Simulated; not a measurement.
# SiCaO4Li2, r2SCAN: a self-consistent calculation at fixed positions

Program: an electronic-structure code (development build), plane waves with its own PAW datasets. The cell is disordered. It was generated, and needn't be a real material.

## Input

Lengths are in Å, energies in eV and positions fractional. Keys for the starting density, mixing and convergence are left out.

```yaml
crystal:
  lattice:
    - [4.221931, 0.077344, -0.089703]
    - [-0.295668, 5.246996, 0.025645]
    - [-0.200748, -0.384931, 4.136938]
  atoms:
    - { symbol: Si, position: [0.69156, 0.955928, 0.545525] }
    - { symbol: Ca, position: [0.499509, 0.425578, 0.354829] }
    - { symbol: O, position: [0.020556, 0.45085, 0.647615] }
    - { symbol: O, position: [0.879113, 0.158971, 0.114056] }
    - { symbol: O, position: [0.676197, 0.625558, 0.88819] }
    - { symbol: O, position: [0.983232, 0.481221, 0.080997] }
    - { symbol: Li, position: [0.237602, 0.118205, 0.795763] }
    - { symbol: Li, position: [0.149861, 0.856358, 0.259005] }
kpoints:
  mp_grid: { grid: [4, 4, 4], shift: [0.0, 0.0, 0.0] }
magnetization:
  spin_polarized: false
scf:
  occupations: { method: fermi_dirac }
  lower_state_search: "off"
hamiltonian:
  pseudopotentials: { kind: paw }
  xc: r2scan
basis:
  ecutwfc: 500
```

## Result

- Free energy: -5136.0437 eV per cell, -642.0055 eV per atom (its zero depends on the PAW datasets)
- Energy extrapolated to zero smearing: -5135.9868 eV per cell
- Valence electrons: 44
- k-points at the start of the run: 36
- Spin: not polarised

Electrons near each atom are the smooth valence density's integral over a sphere (radii in Å: Si 1.40, Ca 1.40, O 0.95, Li 1.40). The spheres may overlap, only waves up to 11 Å⁻¹ are summed, and the values aren't ionic charges.

| Atom | Electrons |
|---|---|
| Si 1 | 3.04 |
| Ca 2 | 8.66 |
| O 3 | 5.48 |
| O 4 | 5.52 |
| O 5 | 5.49 |
| O 6 | 5.47 |
| Li 7 | 3.11 |
| Li 8 | 3.07 |

Long-wave Fourier components of the smooth valence density, as the integral over the cell of the density times exp(-iG·r), in electrons:

| h k l | d, Å | Re | Im |
|---|---|---|---|
| 0 1 0 | 5.231 | -12.8 | -5.56 |
| 1 0 0 | 4.209 | 5.30 | 5.94 |
| 0 0 1 | 4.133 | 3.14 | -3.43 |
| 0 1 -1 | 3.391 | 3.83 | 1.22 |
| 1 -1 0 | 3.353 | 1.09 | 0.60 |
| 1 1 0 | 3.210 | -0.49 | -5.13 |
| 0 1 1 | 3.113 | -2.56 | 0.48 |
| 1 0 -1 | 3.066 | 5.56 | 3.42 |
| 1 0 1 | 2.845 | 5.71 | 6.06 |
| 1 1 -1 | 2.683 | -6.54 | 4.95 |
| 0 2 0 | 2.616 | 8.69 | -0.15 |
| 1 -1 -1 | 2.608 | -0.61 | 1.75 |
| 1 -1 1 | 2.600 | -1.47 | 1.96 |
| 1 1 1 | 2.409 | 3.09 | -15.7 |

This state isn't known to be the ground state.
